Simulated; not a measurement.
# Ru2As2, r2SCAN: a self-consistent calculation at fixed positions

Program: an electronic-structure code (development build), plane waves with its own PAW datasets. The cell is a known structure type with other elements put in, at an estimated volume. It was generated, and needn't be a real material.

## Input

Lengths are in Å, energies in eV and positions fractional. Keys for the starting density, mixing and convergence are left out.

```yaml
crystal:
  lattice:
    - [3.55060954, 0.0, 0.0]
    - [-1.77530477, 3.07492015, 0.0]
    - [0.0, 0.0, 5.72137547]
  atoms:
    - { symbol: Ru, position: [0.3333, 0.6667, 0.0] }
    - { symbol: Ru, position: [0.6666, 0.3333, 0.5] }
    - { symbol: As, position: [0.3333, 0.6667, 0.375] }
    - { symbol: As, position: [0.6666, 0.3333, 0.875] }
kpoints:
  mp_grid: { grid: [6, 6, 3], shift: [0.0, 0.0, 0.5] }
magnetization:
  spin_polarized: false
scf:
  occupations: { method: fermi_dirac, width: 0.0665 }
  lower_state_search: "off"
hamiltonian:
  pseudopotentials: { kind: paw }
  xc: r2scan
basis:
  ecutwfc: 500
```

## Result

- Free energy: -21507.2873 eV per cell, -5376.8218 eV per atom (its zero depends on the PAW datasets)
- Energy extrapolated to zero smearing: -21507.2607 eV per cell
- Valence electrons: 62
- k-points at the start of the run: 26
- Spin: not polarised

Electrons near each atom are the smooth valence density's integral over a sphere (radii in Å: Ru 1.40, As 1.40). The spheres may overlap, only waves up to 11 Å⁻¹ are summed, and the values aren't ionic charges.

| Atom | Electrons |
|---|---|
| Ru 1 | 16.17 |
| Ru 2 | 16.17 |
| As 3 | 15.58 |
| As 4 | 15.58 |

Long-wave Fourier components of the smooth valence density, as its integral over the cell times exp(-iG·r), in electrons:

| h k l | d, Å | Re | Im |
|---|---|---|---|
| 0 1 0 | 3.075 | -20.2 | 0.00 |
| 1 0 0 | 3.075 | -20.2 | -0.01 |
| 1 -1 0 | 3.075 | -20.2 | -0.01 |
| 0 0 2 | 2.861 | 18.7 | 19.5 |
| 0 1 1 | 2.708 | 11.5 | 3.76 |
| 0 1 -1 | 2.708 | -11.5 | 3.76 |
| 1 0 1 | 2.708 | -11.5 | -3.76 |
| 1 0 -1 | 2.708 | 11.5 | -3.76 |
| 1 -1 1 | 2.708 | 11.5 | 3.76 |
| 1 -1 -1 | 2.708 | -11.5 | 3.76 |
| 0 1 2 | 2.095 | -6.31 | -7.47 |
| 0 1 -2 | 2.095 | -6.31 | 7.47 |
| 1 0 2 | 2.095 | -6.31 | -7.47 |
| 1 0 -2 | 2.095 | -6.32 | 7.47 |

This state isn't known to be the ground state.
